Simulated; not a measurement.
# NS2Cl6Sb, PBE: a self-consistent calculation at fixed positions

Program: an electronic-structure code (development build), plane waves with its own PAW datasets. The cell is strained, with displaced atoms. It was generated, and needn't be a real material.

## Input

Lengths are in Å, energies in eV and positions fractional. Keys for the starting density, mixing and convergence are left out.

```yaml
crystal:
  lattice:
    - [-0.1138, 0.020206, 7.114614]
    - [4.590016, -4.036294, 3.47107]
    - [4.660874, 3.986229, -3.620749]
  atoms:
    - { symbol: "N", position: [0.0023, 0.504787, 0.509024] }
    - { symbol: S, position: [0.164929, 0.325309, 0.671535] }
    - { symbol: S, position: [0.805701, 0.692897, 0.308803] }
    - { symbol: Cl, position: [0.286969, 0.717159, 0.286693] }
    - { symbol: Cl, position: [0.713017, 0.286633, 0.703499] }
    - { symbol: Sb, position: [0.999531, 0.994501, 0.985759] }
    - { symbol: Cl, position: [0.227929, 0.178536, 0.173895] }
    - { symbol: Cl, position: [0.245173, 0.814078, 0.825019] }
    - { symbol: Cl, position: [0.771968, 0.181267, 0.183531] }
    - { symbol: Cl, position: [0.765079, 0.820492, 0.812147] }
kpoints:
  mp_grid: { grid: [4, 3, 3], shift: [0.5, 0.5, 0.0] }
magnetization:
  spin_polarized: false
scf:
  occupations: { method: fermi_dirac }
  lower_state_search: "off"
hamiltonian:
  pseudopotentials: { kind: paw }
  xc: pbe
basis:
  ecutwfc: 420
```

## Result

- Free energy: -15151.8557 eV per cell, -1515.1856 eV per atom (its zero depends on the PAW datasets)
- Energy extrapolated to zero smearing: -15151.8556 eV per cell
- Valence electrons: 74
- k-points at the start of the run: 18
- Spin: not polarised

Electrons near each atom are the smooth valence density's integral over a sphere (radii in Å: N 1.02, S 1.32, Cl 1.28, Sb 1.40). The spheres may overlap, only waves up to 11 Å⁻¹ are summed, and the values aren't ionic charges.

| Atom | Electrons |
|---|---|
| N 1 | 5.54 |
| S 2 | 6.25 |
| S 3 | 5.63 |
| Cl 4 | 6.25 |
| Cl 5 | 6.25 |
| Sb 6 | 13.41 |
| Cl 7 | 6.25 |
| Cl 8 | 6.24 |
| Cl 9 | 6.19 |
| Cl 10 | 6.27 |

Long-wave Fourier components of the smooth valence density, as its integral over the cell times exp(-iG·r), in electrons:

| h k l | d, Å | Re | Im |
|---|---|---|---|
| 0 1 0 | 6.100 | 11.7 | 0.92 |
| 0 0 1 | 6.037 | 11.2 | 0.96 |
| 1 0 -1 | 5.727 | 11.4 | -1.86 |
| 1 1 0 | 5.552 | 11.6 | -0.45 |
| 1 0 0 | 5.342 | 19.9 | 0.36 |
| 1 1 -1 | 5.313 | 19.8 | -0.62 |
| 0 1 1 | 4.623 | 20.2 | 0.99 |
| 0 1 -1 | 4.021 | 20.1 | 0.36 |
| 2 1 -1 | 3.556 | 11.4 | 0.07 |
| 1 -1 -1 | 3.551 | 13.3 | -0.53 |
| 1 0 -2 | 3.518 | 12.1 | -1.68 |
| 1 2 0 | 3.459 | 12.5 | 0.07 |
| 1 1 1 | 3.443 | 12.4 | 0.20 |
| 1 -1 0 | 3.308 | 2.76 | 0.68 |

This state isn't known to be the ground state.
